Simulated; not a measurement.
# NiBe2O2, a composed functional: a self-consistent calculation at fixed positions

Program: an electronic-structure code (development build), plane waves with its own PAW datasets. The cell is a known structure type with other elements put in, at an estimated volume. It was generated, and needn't be a real material.

## Input

Lengths are in Å, energies in eV and positions fractional. Keys for the starting density, mixing and convergence are left out.

```yaml
crystal:
  lattice:
    - [0.0, 2.591178, 0.0]
    - [3.490024, 0.0, 0.0]
    - [1.745012, 1.295589, -4.207983]
  atoms:
    - { symbol: Ni, position: [0.0, 0.5, 0.0] }
    - { symbol: Be, position: [0.293, 0.793, 0.414] }
    - { symbol: Be, position: [0.707, 0.207, 0.586] }
    - { symbol: O, position: [0.356, 0.356, 0.288] }
    - { symbol: O, position: [0.644, 0.644, 0.712] }
kpoints:
  mp_grid: { grid: [5, 4, 3], shift: [0, 0, 0] }
magnetization:
  spin_polarized: false
scf:
  occupations: { method: fermi_dirac }
hamiltonian:
  pseudopotentials: { kind: paw }
  xc: { exchange: pbe, correlation: pbe, exx: { coeff: 0.303 } }
basis:
  ecutwfc: 420
```

## Result

The hybrid ran on the mesh above. Its free energy and density were then corrected to a 7×6×4 mesh, by adding the change that a PBE run showed between the two meshes.

- Free energy: -7154.6381 eV per cell, -1430.9276 eV per atom (its zero depends on the PAW datasets)
- Valence electrons: 34
- k-points at the start of the run: 31
- Spin: not polarised

Electrons near each atom are the smooth valence density's integral over a sphere (radii in Å: Ni 1.38, Be 1.31, O 0.95). The spheres may overlap, only waves up to 11 Å⁻¹ are summed, and the values aren't ionic charges.

| Atom | Electrons |
|---|---|
| Ni 1 | 19.78 |
| Be 2 | 2.99 |
| Be 3 | 2.99 |
| O 4 | 5.99 |
| O 5 | 5.99 |

Long-wave Fourier components of the smooth valence density, as its integral over the cell times exp(-iG·r), in electrons:

| h k l | d, Å | Re | Im |
|---|---|---|---|
| 0 0 1 | 4.208 | 11.4 | 0.00 |
| 0 1 0 | 3.224 | -19.4 | 0.00 |
| 0 1 1 | 3.224 | -19.4 | 0.00 |
| 1 0 0 | 2.477 | 7.64 | 0.00 |
| 1 0 1 | 2.477 | 7.63 | 0.00 |
| 0 1 2 | 2.187 | -5.18 | 0.00 |
| 0 1 -1 | 2.187 | -5.18 | 0.00 |
| 0 0 2 | 2.104 | 5.54 | 0.00 |
| 1 1 1 | 2.080 | -4.61 | 0.00 |
| 1 -1 0 | 2.080 | -4.61 | 0.00 |
| 1 0 2 | 1.903 | 15.5 | 0.00 |
| 1 0 -1 | 1.903 | 15.4 | 0.00 |
| 1 1 0 | 1.865 | -11.3 | 0.00 |
| 1 1 2 | 1.865 | -11.3 | 0.00 |

This state isn't known to be the ground state.
